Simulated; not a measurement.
# Ce2Cr2Ge6, PBE: a self-consistent calculation at fixed positions

Program: an electronic-structure code (development build), plane waves with its own PAW datasets. The cell is strained, with displaced atoms. It was generated, and needn't be a real material.

## Input

Lengths are in Å, energies in eV and positions fractional. Keys for the starting density, mixing and convergence are left out.

```yaml
crystal:
  lattice:
    - [6.095403, -0.079739, 0.11434]
    - [-3.116758, 5.205875, -0.099277]
    - [0.106387, -0.045238, 5.569218]
  atoms:
    - { symbol: Ce, position: [0.310181, 0.636646, 0.744915] }
    - { symbol: Ce, position: [0.710179, 0.348737, 0.213841] }
    - { symbol: Cr, position: [0.03413, 0.035001, 0.978185] }
    - { symbol: Cr, position: [0.035228, 0.994914, 0.525281] }
    - { symbol: Ge, position: [0.1788, 0.367736, 0.271855] }
    - { symbol: Ge, position: [0.819798, 0.187268, 0.768662] }
    - { symbol: Ge, position: [0.574966, 0.779769, 0.274101] }
    - { symbol: Ge, position: [0.818708, 0.634001, 0.780515] }
    - { symbol: Ge, position: [0.174944, 0.772073, 0.228628] }
    - { symbol: Ge, position: [0.388928, 0.155929, 0.729992] }
kpoints:
  mp_grid: { grid: [4, 4, 3], shift: [0.5, 0.0, 0.5] }
magnetization:
  spin_polarized: false
scf:
  occupations: { method: fermi_dirac }
  lower_state_search: "off"
hamiltonian:
  pseudopotentials: { kind: paw }
  xc: pbe
basis:
  ecutwfc: 420
```

## Result

- Free energy: -45678.2246 eV per cell, -4567.8225 eV per atom (its zero depends on the PAW datasets)
- Energy extrapolated to zero smearing: -45678.0190 eV per cell
- Valence electrons: 136
- k-points at the start of the run: 24
- Spin: not polarised

Electrons near each atom are the smooth valence density's integral over a sphere (radii in Å: Ce 1.40, Cr 1.40, Ge 1.40). The spheres may overlap, only waves up to 11 Å⁻¹ are summed, and the values aren't ionic charges.

| Atom | Electrons |
|---|---|
| Ce 1 | 9.48 |
| Ce 2 | 9.50 |
| Cr 3 | 13.87 |
| Cr 4 | 13.86 |
| Ge 5 | 13.42 |
| Ge 6 | 13.32 |
| Ge 7 | 13.15 |
| Ge 8 | 13.30 |
| Ge 9 | 13.33 |
| Ge 10 | 13.42 |

Long-wave Fourier components of the smooth valence density, as its integral over the cell times exp(-iG·r), in electrons:

| h k l | d, Å | Re | Im |
|---|---|---|---|
| 0 0 1 | 5.566 | 2.13 | 3.85 |
| 1 -1 0 | 5.307 | 10.4 | -0.19 |
| 1 0 0 | 5.188 | 19.4 | -6.98 |
| 0 1 0 | 5.164 | 12.5 | 0.00 |
| 1 -1 1 | 3.921 | 13.8 | 2.25 |
| 1 0 1 | 3.841 | -10.6 | 8.11 |
| 0 1 -1 | 3.815 | -16.4 | -11.2 |
| 1 -1 -1 | 3.765 | -19.6 | -6.10 |
| 0 1 1 | 3.757 | 13.0 | 7.82 |
| 1 0 -1 | 3.750 | 18.1 | 1.76 |
| 2 -1 0 | 3.045 | 14.4 | -6.18 |
| 1 -2 0 | 3.031 | 11.6 | -3.91 |
| 1 1 0 | 2.964 | 11.0 | -8.21 |
| 0 0 2 | 2.783 | -43.5 | 3.73 |

This state isn't known to be the ground state.
